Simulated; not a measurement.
# Pr2Ni2Ge2, PBE +U: a self-consistent calculation at fixed positions

Program: an electronic-structure code (development build), plane waves with its own PAW datasets. The cell is a known structure type with other elements put in, then strained and with its atoms displaced. It was generated, and needn't be a real material.

## Input

Lengths are in Å, energies in eV and positions fractional. Keys for the starting density, mixing and convergence are left out.

```yaml
crystal:
  lattice:
    - [0.003583, 4.224224, -0.054776]
    - [4.280024, 0.003583, -0.017232]
    - [2.171461, 2.208179, -7.412622]
  atoms:
    - { symbol: Pr, position: [0.589493, 0.583641, 0.827907] }
    - { symbol: Pr, position: [0.321939, 0.826746, 0.33868] }
    - { symbol: Ni, position: [0.169122, 0.167748, 0.65928] }
    - { symbol: Ni, position: [0.926299, 0.40924, 0.159371] }
    - { symbol: Ge, position: [0.011903, 0.00696, 0.002216] }
    - { symbol: Ge, position: [0.751756, 0.246762, 0.499072] }
kpoints:
  mp_grid: { grid: [5, 5, 3], shift: [0.0, 0.0, 0.5] }
magnetization:
  spin_polarized: false
scf:
  occupations: { method: cold, width: 0.211 }
hamiltonian:
  pseudopotentials: { kind: paw }
  xc: pbe
  hubbard:
    projectors: all-electron-ortho-atomic
    sites: [{ species: Pr, l: f, u_eff: 6.08 }]
basis:
  ecutwfc: 420
```

## Result

- Free energy: -34137.8542 eV per cell, -5689.6424 eV per atom (its zero depends on the PAW datasets)
- Energy extrapolated to zero smearing: -34137.8537 eV per cell
- Valence electrons: 90
- k-points at the start of the run: 38
- Spin: not polarised

Electrons near each atom are the smooth valence density's integral over a sphere (radii in Å: Pr 1.40, Ni 1.38, Ge 1.40). The spheres may overlap, only waves up to 11 Å⁻¹ are summed, and the values aren't ionic charges.

| Atom | Electrons |
|---|---|
| Pr 1 | 10.29 |
| Pr 2 | 10.30 |
| Ni 3 | 17.64 |
| Ni 4 | 17.63 |
| Ge 5 | 13.09 |
| Ge 6 | 13.13 |

Eigenvalues of the Hubbard occupation matrices (for one spin):

- Pr 1 4f: 0.01 0.01 0.01 0.01 0.01 0.01 0.99
- Pr 2 4f: 0.01 0.01 0.01 0.01 0.01 0.01 0.99

Long-wave Fourier components of the smooth valence density, as its integral over the cell times exp(-iG·r), in electrons:

| h k l | d, Å | Re | Im |
|---|---|---|---|
| 0 0 1 | 7.375 | -0.66 | 0.11 |
| 0 1 1 | 4.119 | 1.47 | 19.7 |
| 0 1 0 | 4.102 | 3.02 | -22.5 |
| 1 0 1 | 4.088 | 20.6 | -3.89 |
| 1 0 0 | 4.033 | 22.5 | 1.02 |
| 0 0 2 | 3.687 | 2.06 | -14.9 |
| 1 0 2 | 3.245 | 2.74 | -12.3 |
| 0 1 2 | 3.241 | -11.4 | -4.03 |
| 0 1 -1 | 3.215 | -9.97 | 2.05 |
| 1 0 -1 | 3.163 | 3.67 | 10.7 |
| 1 1 1 | 3.008 | -0.06 | -2.01 |
| 1 -1 0 | 3.004 | 0.07 | 0.99 |
| 1 1 2 | 2.809 | 8.32 | 29.4 |
| 1 -1 1 | 2.794 | 10.6 | 30.8 |

This state isn't known to be the ground state.
